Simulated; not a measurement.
# TaSe2Pb, r2SCAN0: a self-consistent calculation at fixed positions

Program: an electronic-structure code (development build), plane waves with its own PAW datasets. The cell is strained, with displaced atoms. It was generated, and needn't be a real material.

## Input

Lengths are in Å, energies in eV and positions fractional. Keys for the starting density, mixing and convergence are left out.

```yaml
crystal:
  lattice:
    - [3.380072, 0.079583, 0.036043]
    - [-1.621115, 3.041415, -8.2e-05]
    - [0.097966, 0.056304, 9.677457]
  atoms:
    - { symbol: Ta, position: [0.323863, 0.674613, 0.502934] }
    - { symbol: Se, position: [0.063683, 0.056281, 0.311772] }
    - { symbol: Se, position: [0.997299, 0.955231, 0.684425] }
    - { symbol: Pb, position: [0.99594, 0.971098, 0.997768] }
kpoints:
  mp_grid: { grid: [4, 4, 1], shift: [0, 0, 0] }
magnetization:
  spin_polarized: false
scf:
  occupations: { method: fermi_dirac }
hamiltonian:
  pseudopotentials: { kind: paw }
  xc: r2scan0
basis:
  ecutwfc: 500
```

## Result

The hybrid ran on the mesh above. Its free energy and density were then corrected to a 6×6×2 mesh, by adding the change that an r2SCAN run showed between the two meshes.

- Free energy: -32815.5646 eV per cell, -8203.8911 eV per atom (its zero depends on the PAW datasets)
- Valence electrons: 59
- k-points at the start of the run: 10
- Spin: not polarised

Electrons near each atom are the smooth valence density's integral over a sphere (radii in Å: Ta 1.40, Se 1.40, Pb 1.40). The spheres may overlap, only waves up to 11 Å⁻¹ are summed, and the values aren't ionic charges.

| Atom | Electrons |
|---|---|
| Ta 1 | 10.98 |
| Se 2 | 15.10 |
| Se 3 | 15.19 |
| Pb 4 | 11.90 |

Long-wave Fourier components of the smooth valence density, as the integral over the cell of the density times exp(-iG·r), in electrons:

| h k l | d, Å | Re | Im |
|---|---|---|---|
| 0 0 1 | 9.675 | -11.0 | 0.25 |
| 0 0 2 | 4.838 | 1.29 | -0.50 |
| 0 0 3 | 3.225 | 22.4 | 1.50 |
| 0 1 0 | 3.079 | 25.5 | 6.53 |
| 1 0 0 | 3.020 | 25.6 | -9.68 |
| 0 1 1 | 2.943 | -4.21 | -3.87 |
| 0 1 -1 | 2.925 | 8.35 | -4.21 |
| 1 -1 0 | 2.905 | 24.3 | 0.56 |
| 1 0 1 | 2.902 | -1.92 | 7.92 |
| 1 0 -1 | 2.863 | 5.77 | 6.35 |
| 1 -1 1 | 2.792 | 4.33 | -4.85 |
| 1 -1 -1 | 2.773 | 0.36 | -4.04 |
| 0 1 2 | 2.610 | -4.65 | 6.23 |
| 1 0 2 | 2.589 | -6.54 | -2.54 |

This state isn't known to be the ground state.
